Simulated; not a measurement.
# Cu4Ge4Er3, PBE: a self-consistent calculation at fixed positions

Program: an electronic-structure code (development build), plane waves with its own PAW datasets. The cell matches entry 1532692 of the Crystallography Open Database, at 0.999 times its volume per atom.

## Input

Lengths are in Å, energies in eV and positions fractional. Keys for the starting density, mixing and convergence are left out.

```yaml
crystal:
  lattice:
    - [0.0, 0.0, 4.151434]
    - [0.0, -6.603463, 0.0]
    - [6.892896, 3.301732, -2.075717]
  atoms:
    - { symbol: Cu, position: [0.3282, 0.1402, 0.6564] }
    - { symbol: Cu, position: [0.6718, 0.8598, 0.3436] }
    - { symbol: Cu, position: [0.3282, 0.5162, 0.6564] }
    - { symbol: Cu, position: [0.6718, 0.4838, 0.3436] }
    - { symbol: Ge, position: [0.5, 0.809, 0.0] }
    - { symbol: Ge, position: [0.5, 0.191, 0.0] }
    - { symbol: Ge, position: [0.212, 0.712, 0.424] }
    - { symbol: Ge, position: [0.788, 0.288, 0.576] }
    - { symbol: Er, position: [0.0, 0.5, 0.0] }
    - { symbol: Er, position: [0.133, 0.133, 0.266] }
    - { symbol: Er, position: [0.867, 0.867, 0.734] }
kpoints:
  mp_grid: { grid: [5, 3, 3], shift: [0.0, 0.0, 0.5] }
magnetization:
  spin_polarized: false
scf:
  occupations: { method: fermi_dirac }
  lower_state_search: "off"
hamiltonian:
  pseudopotentials: { kind: paw }
  xc: pbe
basis:
  ecutwfc: 420
```

## Result

- Free energy: -79944.5710 eV per cell, -7267.6883 eV per atom (its zero depends on the PAW datasets)
- Energy extrapolated to zero smearing: -79943.7178 eV per cell
- Valence electrons: 198
- k-points at the start of the run: 16
- Spin: not polarised

Electrons near each atom are the smooth valence density's integral over a sphere (radii in Å: Cu 1.40, Ge 1.40, Er 1.40). The spheres may overlap, only waves up to 11 Å⁻¹ are summed, and the values aren't ionic charges.

| Atom | Electrons |
|---|---|
| Cu 1 | 18.79 |
| Cu 2 | 18.79 |
| Cu 3 | 18.79 |
| Cu 4 | 18.79 |
| Ge 5 | 13.21 |
| Ge 6 | 13.21 |
| Ge 7 | 13.26 |
| Ge 8 | 13.26 |
| Er 9 | 20.04 |
| Er 10 | 20.08 |
| Er 11 | 20.08 |

Long-wave Fourier components of the smooth valence density, as its integral over the cell times exp(-iG·r), in electrons:

| h k l | d, Å | Re | Im |
|---|---|---|---|
| 0 0 1 | 6.893 | -20.9 | 0.00 |
| 0 1 0 | 5.955 | -2.83 | 0.00 |
| 0 1 -1 | 5.955 | -2.83 | 0.00 |
| 1 0 0 | 3.975 | -7.85 | 0.00 |
| 1 0 -1 | 3.975 | -7.85 | 0.00 |
| 0 1 1 | 3.772 | 3.07 | 0.00 |
| 0 1 -2 | 3.772 | 3.07 | 0.00 |
| 1 1 -1 | 3.515 | 10.8 | 0.00 |
| 1 -1 0 | 3.515 | 10.8 | 0.00 |
| 0 0 2 | 3.446 | -5.92 | 0.00 |
| 0 2 -1 | 3.302 | 8.42 | 0.00 |
| 1 1 0 | 3.131 | -20.0 | 0.00 |
| 1 1 -2 | 3.131 | -20.0 | 0.00 |
| 1 -1 1 | 3.131 | -20.0 | 0.00 |

This state isn't known to be the ground state.
